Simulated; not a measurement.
# Sb4Ag2Ce2, a composed functional +U: a self-consistent calculation at fixed positions

Program: an electronic-structure code (development build), plane waves with its own PAW datasets. The cell matches entry 1509191 of the Crystallography Open Database, at 0.980 times its volume per atom.

## Input

Lengths are in Å, energies in eV and positions fractional. Keys for the starting density, mixing and convergence are left out.

```yaml
crystal:
  lattice:
    - [4.33457223, 0.0, 0.0]
    - [0.0, 4.33457223, 0.0]
    - [0.0, 0.0, 10.64945429]
  atoms:
    - { symbol: Sb, position: [0.75, 0.25, 0.0] }
    - { symbol: Sb, position: [0.25, 0.75, 0.0] }
    - { symbol: Ag, position: [0.75, 0.25, 0.5] }
    - { symbol: Ag, position: [0.25, 0.75, 0.5] }
    - { symbol: Sb, position: [0.25, 0.25, 0.67363] }
    - { symbol: Sb, position: [0.75, 0.75, 0.32637] }
    - { symbol: Ce, position: [0.25, 0.25, 0.23788], spin: 1.0 }
    - { symbol: Ce, position: [0.75, 0.75, 0.76212], spin: 1.0 }
kpoints:
  mp_grid: { grid: [4, 4, 2], shift: [0.5, 0.5, 0.5] }
magnetization:
  spin_polarized: true
scf:
  occupations: { method: gaussian, width: 0.229 }
  lower_state_search: full
hamiltonian:
  pseudopotentials: { kind: paw }
  xc:
    exchange: { pbe: { weight: 1.0, kappa: 0.781, mu: 0.211 } }
    correlation: { lda: 1.0 }
  hubbard: { projectors: atomic, sites: [{ species: Ce, l: f, u_eff: 3.81 }] }
basis:
  ecutwfc: 420
```

## Result

- Free energy: -54679.7380 eV per cell, -6834.9673 eV per atom (its zero depends on the PAW datasets)
- Energy extrapolated to zero smearing: -54679.6988 eV per cell
- Valence electrons: 122
- k-points at the start of the run: 16 (the crystal's symmetry wasn't imposed)
- Spin: collinear
- Total spin moment of the cell: about 0.0 μB

Electrons near each atom are the smooth valence density's integral over a sphere (radii in Å: Sb 1.40, Ag 1.40, Ce 1.40). The spheres may overlap, only waves up to 11 Å⁻¹ are summed, and the values aren't ionic charges. The spin moments are the program's own, from other spheres that don't overlap.

| Atom | Electrons | Spin moment, μB |
|---|---|---|
| Sb 1 | 13.19 | 0.00 |
| Sb 2 | 13.19 | 0.00 |
| Ag 3 | 18.15 | 0.00 |
| Ag 4 | 18.15 | 0.00 |
| Sb 5 | 13.33 | -0.01 |
| Sb 6 | 13.33 | 0.01 |
| Ce 7 | 9.36 | -1.00 |
| Ce 8 | 9.36 | 1.00 |

Long-wave Fourier components of the smooth valence density, as its integral over the cell times exp(-iG·r), in electrons:

| h k l | d, Å | Re | Im |
|---|---|---|---|
| 0 0 1 | 10.649 | -19.6 | 0.00 |
| 0 0 2 | 5.325 | 26.5 | 0.00 |
| 0 1 1 | 4.015 | 5.99 | 0.00 |
| 0 1 -1 | 4.015 | -5.99 | 0.00 |
| 1 0 1 | 4.015 | 5.99 | 0.00 |
| 1 0 -1 | 4.015 | -5.99 | 0.00 |
| 0 0 3 | 3.550 | 9.38 | 0.00 |
| 0 1 2 | 3.362 | -17.7 | 0.00 |
| 0 1 -2 | 3.362 | 17.7 | 0.00 |
| 1 0 2 | 3.362 | -17.7 | 0.00 |
| 1 0 -2 | 3.362 | 17.7 | 0.00 |
| 1 1 0 | 3.065 | 16.3 | 0.00 |
| 1 -1 0 | 3.065 | -16.3 | 0.00 |
| 1 1 1 | 2.945 | 0.03 | -0.01 |

This state isn't known to be the ground state. An open f shell has many self-consistent states, and a run often ends in a higher one.
